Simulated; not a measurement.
# Hg4Rb2Ag2S2, a composed functional: a self-consistent calculation at fixed positions

Program: an electronic-structure code (development build), plane waves with its own PAW datasets. The cell is a known structure type with other elements put in, then strained and with its atoms displaced. It was generated, and needn't be a real material.

## Input

Lengths are in Å, energies in eV and positions fractional. Keys for the starting density, mixing and convergence are left out.

```yaml
crystal:
  lattice:
    - [4.162953, 0.05174, 0.02666]
    - [1.992147, -7.155973, -0.009152]
    - [-0.059241, -0.028935, -9.144194]
  atoms:
    - { symbol: Hg, position: [0.365821, 0.301469, 0.438486] }
    - { symbol: Hg, position: [0.669182, 0.688257, 0.937788] }
    - { symbol: Hg, position: [0.6657, 0.689707, 0.564312] }
    - { symbol: Hg, position: [0.340337, 0.303934, 0.062815] }
    - { symbol: Rb, position: [0.298697, 0.41023, 0.752389] }
    - { symbol: Rb, position: [0.688279, 0.583888, 0.253682] }
    - { symbol: Ag, position: [0.004044, 0.007751, 0.499509] }
    - { symbol: Ag, position: [0.994721, 0.996589, 0.995258] }
    - { symbol: S, position: [0.93093, 0.164124, 0.746336] }
    - { symbol: S, position: [0.077451, 0.832392, 0.253208] }
kpoints:
  mp_grid: { grid: [5, 3, 2], shift: [0.5, 0.5, 0.0] }
magnetization:
  spin_polarized: false
scf:
  occupations: { method: fermi_dirac }
  lower_state_search: "off"
hamiltonian:
  pseudopotentials: { kind: paw }
  xc: { exchange: rpw86, correlation: pbe }
basis:
  ecutwfc: 420
```

## Result

- Free energy: -79292.8666 eV per cell, -7929.2867 eV per atom (its zero depends on the PAW datasets)
- Energy extrapolated to zero smearing: -79292.8626 eV per cell
- Valence electrons: 148
- k-points at the start of the run: 16
- Spin: not polarised

Electrons near each atom are the smooth valence density's integral over a sphere (radii in Å: Hg 1.40, Rb 1.40, Ag 1.40, S 1.32). The spheres may overlap, only waves up to 11 Å⁻¹ are summed, and the values aren't ionic charges.

| Atom | Electrons |
|---|---|
| Hg 1 | 18.54 |
| Hg 2 | 18.54 |
| Hg 3 | 18.53 |
| Hg 4 | 18.54 |
| Rb 5 | 7.65 |
| Rb 6 | 7.64 |
| Ag 7 | 17.95 |
| Ag 8 | 17.92 |
| S 9 | 5.32 |
| S 10 | 5.29 |

Long-wave Fourier components of the smooth valence density, as its integral over the cell times exp(-iG·r), in electrons:

| h k l | d, Å | Re | Im |
|---|---|---|---|
| 0 0 1 | 9.143 | -0.28 | 0.72 |
| 0 1 0 | 7.180 | 1.94 | -1.32 |
| 0 1 1 | 5.664 | -9.56 | 1.15 |
| 0 1 -1 | 5.630 | 8.71 | 1.26 |
| 0 0 2 | 4.572 | 55.5 | 0.99 |
| 1 0 0 | 4.024 | -0.39 | 2.01 |
| 1 1 0 | 3.971 | -1.67 | 0.78 |
| 0 1 2 | 3.867 | 19.8 | -0.12 |
| 0 1 -2 | 3.846 | 20.1 | -1.74 |
| 1 0 -1 | 3.702 | 13.7 | -2.33 |
| 1 0 1 | 3.664 | -10.0 | 1.52 |
| 1 1 -1 | 3.656 | -13.4 | 2.05 |
| 1 1 1 | 3.628 | 9.66 | -0.10 |
| 0 2 0 | 3.590 | -13.3 | -2.91 |

This state isn't known to be the ground state.
